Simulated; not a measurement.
# GdI4, a composed functional: a self-consistent calculation at fixed positions

Program: an electronic-structure code (development build), plane waves with its own PAW datasets. The system is an isolated atom, molecule or cluster in a periodic box.

## Input

Lengths are in Å, energies in eV and positions fractional. Keys for the starting density, mixing and convergence are left out.

```yaml
crystal:
  lattice:
    - [14.075116, 0.0, 0.0]
    - [0.0, 14.075116, 0.0]
    - [0.0, 0.0, 14.075116]
  atoms:
    - { symbol: Gd, position: [0.5, 0.5, 0.5], spin: 7 }
    - { symbol: I, position: [0.737000781, 0.5, 0.5] }
    - { symbol: I, position: [0.5, 0.737000781, 0.5] }
    - { symbol: I, position: [0.262999219, 0.5, 0.5] }
    - { symbol: I, position: [0.5, 0.262999219, 0.5] }
kpoints:
  mp_grid: { grid: [1, 1, 1], shift: [0, 0, 0] }
magnetization:
  spin_polarized: true
scf:
  occupations: { method: fermi_dirac, width: 0.0115 }
hamiltonian:
  pseudopotentials: { kind: paw }
  xc: { exchange: pbesol, correlation: pbesol, exx: { coeff: 0.222 } }
basis:
  ecutwfc: 420
```

## Result

- Free energy: -39078.9335 eV per cell, -7815.7867 eV per atom (its zero depends on the PAW datasets)
- Valence electrons: 86
- k-points at the start of the run: 1
- Spin: collinear
- Total spin moment of the cell: about 8.0 μB

Electrons near each atom are the smooth valence density's integral over a sphere (radii in Å: Gd 1.40, I 1.40). The spheres may overlap, only waves up to 11 Å⁻¹ are summed, and the values aren't ionic charges. The spin moments are the program's own, from other spheres that don't overlap.

| Atom | Electrons | Spin moment, μB |
|---|---|---|
| Gd 1 | 15.28 | 7.02 |
| I 2 | 15.00 | 0.19 |
| I 3 | 15.00 | 0.19 |
| I 4 | 15.00 | 0.19 |
| I 5 | 15.00 | 0.19 |

Long-wave Fourier components of the smooth valence density, as its integral over the cell times exp(-iG·r), in electrons:

| h k l | d, Å | Re | Im |
|---|---|---|---|
| 0 0 1 | 14.075 | -83.5 | 0.00 |
| 0 1 0 | 14.075 | -52.9 | 0.00 |
| 1 0 0 | 14.075 | -52.9 | 0.00 |
| 0 1 1 | 9.953 | 51.4 | 0.00 |
| 0 1 -1 | 9.953 | 51.4 | 0.00 |
| 1 0 1 | 9.953 | 51.4 | 0.00 |
| 1 0 -1 | 9.953 | 51.4 | 0.00 |
| 1 1 0 | 9.953 | 21.6 | 0.00 |
| 1 -1 0 | 9.953 | 21.6 | 0.00 |
| 1 1 1 | 8.126 | -21.0 | 0.00 |
| 1 1 -1 | 8.126 | -21.0 | 0.00 |
| 1 -1 1 | 8.126 | -21.0 | 0.00 |
| 1 -1 -1 | 8.126 | -21.0 | 0.00 |
| 0 0 2 | 7.038 | 76.8 | 0.00 |

This state isn't known to be the ground state.
